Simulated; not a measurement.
# Bi4Pt6S4, a composed functional: a self-consistent calculation at fixed positions

Program: an electronic-structure code (development build), plane waves with its own PAW datasets. The cell matches entry 7128637 of the Crystallography Open Database, at 1.007 times its volume per atom.

## Input

Lengths are in Å, energies in eV and positions fractional. Keys for the starting density, mixing and convergence are left out.

```yaml
crystal:
  lattice:
    - [-4.214792, 4.214792, 4.214792]
    - [4.214792, -4.214792, 4.214792]
    - [4.214792, 4.214792, -4.214792]
  atoms:
    - { symbol: Bi, position: [0.5, 0.0, 0.4864] }
    - { symbol: Bi, position: [0.0136, 0.0136, 0.0136] }
    - { symbol: Bi, position: [0.0, 0.4864, 0.5] }
    - { symbol: Bi, position: [0.4864, 0.5, 0.0] }
    - { symbol: Pt, position: [0.25, 0.5367, 0.2867] }
    - { symbol: Pt, position: [0.75, 0.9633, 0.2133] }
    - { symbol: Pt, position: [0.2867, 0.25, 0.5367] }
    - { symbol: Pt, position: [0.2133, 0.75, 0.9633] }
    - { symbol: Pt, position: [0.5367, 0.2867, 0.25] }
    - { symbol: Pt, position: [0.9633, 0.2133, 0.75] }
    - { symbol: S, position: [0.9484, 0.5, 0.0] }
    - { symbol: S, position: [0.0, 0.9484, 0.5] }
    - { symbol: S, position: [0.5516, 0.5516, 0.5516] }
    - { symbol: S, position: [0.5, 0.0, 0.9484] }
kpoints:
  mp_grid: { grid: [3, 3, 3], shift: [0.0, 0.0, 0.0] }
magnetization:
  spin_polarized: false
scf:
  occupations: { method: fermi_dirac, width: 0.0226 }
  lower_state_search: "off"
hamiltonian:
  pseudopotentials: { kind: paw }
  xc: { exchange: r2scan, correlation: pbe }
total_charge: 1
basis:
  ecutwfc: 500
```

## Result

- Free energy: -128488.3130 eV per cell, -9177.7366 eV per atom (its zero depends on the PAW datasets)
- Energy extrapolated to zero smearing: -128488.3014 eV per cell
- Valence electrons: 191
- k-points at the start of the run: 4
- Spin: not polarised

Electrons near each atom are the smooth valence density's integral over a sphere (radii in Å: Bi 1.40, Pt 1.40, S 1.32). The spheres may overlap, only waves up to 11 Å⁻¹ are summed, and the values aren't ionic charges.

| Atom | Electrons |
|---|---|
| Bi 1 | 12.70 |
| Bi 2 | 12.70 |
| Bi 3 | 12.70 |
| Bi 4 | 12.70 |
| Pt 5 | 17.10 |
| Pt 6 | 17.10 |
| Pt 7 | 17.10 |
| Pt 8 | 17.10 |
| Pt 9 | 17.10 |
| Pt 10 | 17.10 |
| S 11 | 5.54 |
| S 12 | 5.54 |
| S 13 | 5.54 |
| S 14 | 5.54 |

Long-wave Fourier components of the smooth valence density, as its integral over the cell times exp(-iG·r), in electrons:

| h k l | d, Å | Re | Im |
|---|---|---|---|
| 0 0 1 | 5.961 | 0.00 | -22.3 |
| 0 1 0 | 5.961 | 0.00 | -22.3 |
| 0 1 -1 | 5.961 | 0.00 | 22.3 |
| 1 0 0 | 5.961 | 0.00 | -22.3 |
| 1 0 -1 | 5.961 | 0.00 | -22.3 |
| 1 -1 0 | 5.961 | 0.00 | 22.3 |
| 1 1 -1 | 4.215 | 2.02 | 0.00 |
| 1 -1 1 | 4.215 | 2.02 | 0.00 |
| 1 -1 -1 | 4.215 | 2.02 | 0.00 |
| 0 1 1 | 3.441 | 10.1 | 25.9 |
| 0 1 -2 | 3.441 | 10.1 | 25.9 |
| 1 0 1 | 3.441 | 10.1 | 25.9 |
| 1 0 -2 | 3.441 | -10.1 | -25.9 |
| 1 -2 0 | 3.441 | 10.1 | 25.9 |

This state isn't known to be the ground state.
